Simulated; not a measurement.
# Cl3CsPb, HSE06: a self-consistent calculation at fixed positions

Program: an electronic-structure code (development build), plane waves with its own PAW datasets. The cell is strained, with displaced atoms. It was generated, and needn't be a real material.

## Input

Lengths are in Å, energies in eV and positions fractional. Keys for the starting density, mixing and convergence are left out.

```yaml
crystal:
  lattice:
    - [5.649757, 0.09068, 0.08036]
    - [0.09068, 5.626432, -0.055276]
    - [0.08036, -0.055276, 5.591526]
  atoms:
    - { symbol: Cl, position: [0.999526, 0.501109, 0.500868] }
    - { symbol: Cl, position: [0.493081, 0.940828, 0.494577] }
    - { symbol: Cl, position: [0.509536, 0.473984, 0.003682] }
    - { symbol: Cs, position: [0.025228, 0.008786, 0.96505] }
    - { symbol: Pb, position: [0.554837, 0.562293, 0.458249] }
kpoints:
  mp_grid: { grid: [2, 2, 2], shift: [0, 0, 0] }
magnetization:
  spin_polarized: false
scf:
  occupations: { method: fermi_dirac, width: 0.1299 }
hamiltonian:
  pseudopotentials: { kind: paw }
  xc: hse06
basis:
  ecutwfc: 420
```

## Result

The hybrid ran on the mesh above. Its free energy and density were then corrected to a 3×3×3 mesh, by adding the change that a PBE run showed between the two meshes.

- Free energy: -20832.1739 eV per cell, -4166.4348 eV per atom (its zero depends on the PAW datasets)
- Valence electrons: 44
- k-points at the start of the run: 8
- Spin: not polarised

Electrons near each atom are the smooth valence density's integral over a sphere (radii in Å: Cl 1.28, Cs 1.40, Pb 1.40). The spheres may overlap, only waves up to 11 Å⁻¹ are summed, and the values aren't ionic charges.

| Atom | Electrons |
|---|---|
| Cl 1 | 6.26 |
| Cl 2 | 6.45 |
| Cl 3 | 6.25 |
| Cs 4 | 6.67 |
| Pb 5 | 12.24 |

Long-wave Fourier components of the smooth valence density, as its integral over the cell times exp(-iG·r), in electrons:

| h k l | d, Å | Re | Im |
|---|---|---|---|
| 1 0 0 | 5.646 | -10.3 | 2.90 |
| 0 1 0 | 5.623 | -10.5 | 5.04 |
| 0 0 1 | 5.589 | -10.6 | -1.83 |
| 1 1 0 | 4.051 | 7.29 | -8.76 |
| 1 0 1 | 4.031 | 9.22 | 0.30 |
| 0 1 -1 | 4.005 | 7.60 | -9.46 |
| 0 1 1 | 3.924 | 9.40 | -3.02 |
| 1 -1 0 | 3.921 | 9.19 | 0.33 |
| 1 0 -1 | 3.915 | 7.12 | -6.82 |
| 1 1 1 | 3.289 | 7.86 | 5.70 |
| 1 1 -1 | 3.270 | 10.3 | 7.29 |
| 1 -1 1 | 3.263 | 7.35 | -4.09 |
| 1 -1 -1 | 3.159 | 6.54 | -1.38 |
| 2 0 0 | 2.823 | 17.7 | -5.36 |

This state isn't known to be the ground state.
